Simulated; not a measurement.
# Co3S2Sn2, PBE: a self-consistent calculation at fixed positions

Program: an electronic-structure code (development build), plane waves with its own PAW datasets. The cell is a slab in vacuum. It was generated, and needn't be a real material.

## Input

Lengths are in Å, energies in eV and positions fractional. Keys for the starting density, mixing and convergence are left out.

```yaml
crystal:
  lattice:
    - [5.375801, 0.0, 0.0]
    - [-2.449077, -4.672186, 0.0]
    - [0.0, 0.0, 12.505272]
  atoms:
    - { symbol: Co, position: [0.464157, 0.043134, 0.050181] }
    - { symbol: Co, position: [0.29664, 0.183321, 0.232329] }
    - { symbol: Co, position: [0.439678, 0.523572, 0.026262] }
    - { symbol: S, position: [0.712819, 0.412152, 0.151716] }
    - { symbol: S, position: [0.86289, 0.956882, 0.30385] }
    - { symbol: Sn, position: [0.322408, 0.699443, 0.240599] }
    - { symbol: Sn, position: [0.997565, 0.057702, 0.054458] }
kpoints:
  mp_grid: { grid: [4, 4, 1], shift: [0.5, 0.0, 0.0] }
magnetization:
  spin_polarized: false
scf:
  occupations: { method: fermi_dirac }
  lower_state_search: "off"
hamiltonian:
  pseudopotentials: { kind: paw }
  xc: pbe
basis:
  ecutwfc: 420
```

## Result

- Free energy: -29227.5968 eV per cell, -4175.3710 eV per atom (its zero depends on the PAW datasets)
- Energy extrapolated to zero smearing: -29227.3922 eV per cell
- Valence electrons: 91
- k-points at the start of the run: 8
- Spin: not polarised

Electrons near each atom are the smooth valence density's integral over a sphere (radii in Å: Co 1.39, S 1.32, Sn 1.40). The spheres may overlap, only waves up to 11 Å⁻¹ are summed, and the values aren't ionic charges.

| Atom | Electrons |
|---|---|
| Co 1 | 16.62 |
| Co 2 | 16.78 |
| Co 3 | 16.35 |
| S 4 | 5.35 |
| S 5 | 5.17 |
| Sn 6 | 12.11 |
| Sn 7 | 12.23 |

Long-wave Fourier components of the smooth valence density, as its integral over the cell times exp(-iG·r), in electrons:

| h k l | d, Å | Re | Im |
|---|---|---|---|
| 0 0 1 | 12.505 | 48.9 | -52.5 |
| 0 0 2 | 6.253 | 4.14 | -28.5 |
| 1 0 0 | 4.761 | -24.6 | -25.2 |
| 0 1 0 | 4.672 | 13.0 | -10.0 |
| 1 -1 0 | 4.556 | 15.4 | 0.51 |
| 1 0 1 | 4.450 | -38.3 | 0.91 |
| 1 0 -1 | 4.450 | -0.26 | -19.4 |
| 0 1 1 | 4.377 | -0.62 | -16.4 |
| 0 1 -1 | 4.377 | 11.7 | 1.28 |
| 1 -1 1 | 4.281 | 5.38 | -6.36 |
| 1 -1 -1 | 4.281 | 11.0 | 7.69 |
| 0 0 3 | 4.168 | 19.3 | -2.81 |
| 1 0 2 | 3.788 | -15.1 | 20.9 |
| 1 0 -2 | 3.788 | -3.10 | 1.17 |

This state isn't known to be the ground state.
